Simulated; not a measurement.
# MnIr, a composed functional +U: a self-consistent calculation at fixed positions

Program: an electronic-structure code (development build), plane waves with its own PAW datasets. The cell is a known structure type with other elements put in, then strained and with its atoms displaced. It was generated, and needn't be a real material.

## Input

Lengths are in Å, energies in eV and positions fractional. Keys for the starting density, mixing and convergence are left out.

```yaml
crystal:
  lattice:
    - [3.074664, 0.019654, -0.006199]
    - [-1.520311, 2.626221, -0.02218]
    - [-0.006055, -0.02851, 3.031181]
  atoms:
    - { symbol: Mn, position: [0.985661, 0.999393, 0.998408], spin: 4.5 }
    - { symbol: Ir, position: [0.665165, 0.321506, 0.511023], spin: 1.0 }
kpoints:
  mp_grid: { grid: [7, 7, 6], shift: [0.0, 0.5, 0.5] }
magnetization:
  spin_polarized: true
scf:
  occupations: { method: gaussian, width: 0.0201 }
hamiltonian:
  pseudopotentials: { kind: paw }
  xc:
    exchange: { pbe: { weight: 1.0, kappa: 0.974, mu: 0.1379 } }
    correlation: pbe
  hubbard:
    projectors: all-electron-ortho-atomic
    sites:
      - { species: Ir, l: d, u: 3.72, j: 0.72 }
      - { species: Mn, l: d, u: 6.11, j: 0.84 }
basis:
  ecutwfc: 420
```

## Result

- Free energy: -15672.2661 eV per cell, -7836.1330 eV per atom (its zero depends on the PAW datasets)
- Energy extrapolated to zero smearing: -15672.2660 eV per cell
- Valence electrons: 32
- k-points at the start of the run: 147
- Spin: collinear
- Total spin moment of the cell: about 4.2 μB

Electrons near each atom are the smooth valence density's integral over a sphere (radii in Å: Mn 1.40, Ir 1.40). The spheres may overlap, only waves up to 11 Å⁻¹ are summed, and the values aren't ionic charges. The spin moments are the program's own, from other spheres that don't overlap.

| Atom | Electrons | Spin moment, μB |
|---|---|---|
| Mn 1 | 15.67 | 3.68 |
| Ir 2 | 16.78 | 0.18 |

Long-wave Fourier components of the smooth valence density, as its integral over the cell times exp(-iG·r), in electrons:

| h k l | d, Å | Re | Im |
|---|---|---|---|
| 0 0 1 | 3.031 | 0.26 | 0.82 |
| 1 0 0 | 2.671 | 5.08 | 8.51 |
| 1 -1 0 | 2.641 | 4.62 | -6.45 |
| 0 1 0 | 2.635 | 5.74 | -7.83 |
| 1 0 -1 | 2.017 | 10.8 | -4.16 |
| 0 1 -1 | 2.008 | 9.64 | 5.28 |
| 1 -1 1 | 1.997 | 10.9 | 5.21 |
| 1 0 1 | 1.991 | 9.92 | -4.30 |
| 1 -1 -1 | 1.985 | 10.2 | 5.44 |
| 0 1 1 | 1.970 | 10.1 | 4.91 |
| 2 -1 0 | 1.537 | 8.45 | 0.78 |
| 1 1 0 | 1.534 | 8.49 | 0.77 |
| 1 -2 0 | 1.517 | 8.27 | 0.02 |
| 0 0 2 | 1.515 | 8.20 | -0.31 |

This state isn't known to be the ground state.
